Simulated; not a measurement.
# BiErZr3C3, a composed functional: a self-consistent calculation at fixed positions

Program: an electronic-structure code (development build), plane waves with its own PAW datasets. The cell is a stack of two films. It was generated, and needn't be a real material.

## Input

Lengths are in Å, energies in eV and positions fractional. Keys for the starting density, mixing and convergence are left out.

```yaml
crystal:
  lattice:
    - [4.006068, 0.050745, -0.04454]
    - [2.046981, 3.394273, 0.028672]
    - [-0.131721, 0.173961, 11.575239]
  atoms:
    - { symbol: Bi, position: [0.928244, 0.847176, 0.114514] }
    - { symbol: Er, position: [0.623999, 0.522527, 0.315929] }
    - { symbol: Zr, position: [0.911804, 0.115237, 0.563847] }
    - { symbol: Zr, position: [0.219506, 0.422272, 0.74088] }
    - { symbol: Zr, position: [0.564369, 0.717325, 0.911445] }
    - { symbol: C, position: [0.24538, 0.409318, 0.477489] }
    - { symbol: C, position: [0.557505, 0.727987, 0.65034] }
    - { symbol: C, position: [0.930092, 0.063538, 0.819743] }
kpoints:
  mp_grid: { grid: [5, 5, 2], shift: [0.5, 0.0, 0.5] }
magnetization:
  spin_polarized: false
scf:
  occupations: { method: fermi_dirac, width: 0.0196 }
  lower_state_search: "off"
hamiltonian:
  pseudopotentials: { kind: paw }
  xc:
    exchange: { pbe: { weight: 1.0, kappa: 0.665, mu: 0.2723 } }
    correlation: { pbe: { weight: 1.0, beta: 0.0427 } }
basis:
  ecutwfc: 420
```

## Result

- Free energy: -38082.1133 eV per cell, -4760.2642 eV per atom (its zero depends on the PAW datasets)
- Energy extrapolated to zero smearing: -38082.0912 eV per cell
- Valence electrons: 85
- k-points at the start of the run: 25
- Spin: not polarised

Electrons near each atom are the smooth valence density's integral over a sphere (radii in Å: Bi 1.40, Er 1.40, Zr 1.40, C 1.06). The spheres may overlap, only waves up to 11 Å⁻¹ are summed, and the values aren't ionic charges.

| Atom | Electrons |
|---|---|
| Bi 1 | 12.95 |
| Er 2 | 19.97 |
| Zr 3 | 10.06 |
| Zr 4 | 10.18 |
| Zr 5 | 10.00 |
| C 6 | 3.47 |
| C 7 | 3.63 |
| C 8 | 3.64 |

Long-wave Fourier components of the smooth valence density, as its integral over the cell times exp(-iG·r), in electrons:

| h k l | d, Å | Re | Im |
|---|---|---|---|
| 0 0 1 | 11.569 | -3.75 | -0.98 |
| 0 0 2 | 5.785 | -9.92 | 2.83 |
| 0 0 3 | 3.856 | 5.25 | 3.01 |
| 1 1 0 | 3.482 | 12.7 | -6.42 |
| 1 0 0 | 3.403 | -2.21 | 13.9 |
| 0 1 0 | 3.367 | -12.8 | 8.67 |
| 1 1 -1 | 3.338 | -2.11 | 15.9 |
| 1 1 1 | 3.330 | -11.1 | -3.49 |
| 1 0 -1 | 3.296 | -11.5 | -4.83 |
| 0 1 1 | 3.260 | 14.7 | 21.7 |
| 1 0 1 | 3.234 | 16.3 | 5.65 |
| 0 1 -1 | 3.207 | 1.44 | 4.89 |
| 1 1 -2 | 2.989 | -19.5 | 1.14 |
| 1 0 -2 | 2.979 | 11.1 | 18.6 |

This state isn't known to be the ground state.
